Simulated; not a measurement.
# Pr3Ga4Ni4, LDA: a self-consistent calculation at fixed positions

Program: an electronic-structure code (development build), plane waves with its own PAW datasets. The cell is a known structure type with other elements put in, then strained and with its atoms displaced. It was generated, and needn't be a real material.

## Input

Lengths are in Å, energies in eV and positions fractional. Keys for the starting density, mixing and convergence are left out.

```yaml
crystal:
  lattice:
    - [-3.581561, 3.664901, 3.8033]
    - [3.465956, -3.56614, 3.588933]
    - [3.627444, 3.612024, -3.704538]
  atoms:
    - { symbol: Pr, position: [0.0018, 0.487468, 0.484317] }
    - { symbol: Pr, position: [0.532438, 0.019472, 0.495682] }
    - { symbol: Pr, position: [0.468975, 0.497528, 0.032364] }
    - { symbol: Ga, position: [0.555528, 0.55638, 0.565494] }
    - { symbol: Ga, position: [0.393875, 0.971233, 0.005444] }
    - { symbol: Ga, position: [0.983956, 0.992685, 0.394027] }
    - { symbol: Ga, position: [0.026292, 0.397326, 0.991769] }
    - { symbol: Ni, position: [0.225779, 0.207518, 0.218636] }
    - { symbol: Ni, position: [0.789338, 0.047493, 0.034588] }
    - { symbol: Ni, position: [0.991962, 0.979283, 0.769992] }
    - { symbol: Ni, position: [0.012508, 0.743125, 0.965061] }
kpoints:
  mp_grid: { grid: [4, 4, 4], shift: [0.0, 0.0, 0.0] }
magnetization:
  spin_polarized: false
scf:
  occupations: { method: fermi_dirac, width: 0.1131 }
  lower_state_search: "off"
hamiltonian:
  pseudopotentials: { kind: paw }
  xc: lda
basis:
  ecutwfc: 420
```

## Result

- Free energy: -58181.0808 eV per cell, -5289.1892 eV per atom (its zero depends on the PAW datasets)
- Energy extrapolated to zero smearing: -58180.2720 eV per cell
- Valence electrons: 163
- k-points at the start of the run: 36
- Spin: not polarised

Electrons near each atom are the smooth valence density's integral over a sphere (radii in Å: Pr 1.40, Ga 1.40, Ni 1.38). The spheres may overlap, only waves up to 11 Å⁻¹ are summed, and the values aren't ionic charges.

| Atom | Electrons |
|---|---|
| Pr 1 | 10.57 |
| Pr 2 | 10.56 |
| Pr 3 | 10.60 |
| Ga 4 | 12.32 |
| Ga 5 | 12.45 |
| Ga 6 | 12.27 |
| Ga 7 | 12.59 |
| Ni 8 | 18.33 |
| Ni 9 | 17.94 |
| Ni 10 | 18.10 |
| Ni 11 | 18.08 |

Long-wave Fourier components of the smooth valence density, as its integral over the cell times exp(-iG·r), in electrons:

| h k l | d, Å | Re | Im |
|---|---|---|---|
| 1 0 0 | 5.255 | 32.7 | -4.66 |
| 1 0 -1 | 5.200 | 30.4 | -13.1 |
| 0 1 -1 | 5.114 | 34.0 | 2.58 |
| 0 0 1 | 5.112 | 30.7 | -5.16 |
| 1 -1 0 | 5.044 | 24.8 | 3.84 |
| 0 1 0 | 5.035 | 28.5 | -4.45 |
| 1 1 -1 | 3.694 | 2.84 | -4.12 |
| 1 -1 1 | 3.637 | -3.68 | -1.02 |
| 1 -1 -1 | 3.545 | -16.0 | 4.47 |
| 2 0 -1 | 3.041 | -8.80 | -9.79 |
| 1 1 -2 | 3.000 | 1.19 | 8.52 |
| 2 -1 0 | 2.994 | -8.40 | -7.51 |
| 1 0 1 | 2.989 | 3.86 | 2.68 |
| 1 1 0 | 2.988 | 4.90 | 9.22 |

This state isn't known to be the ground state.
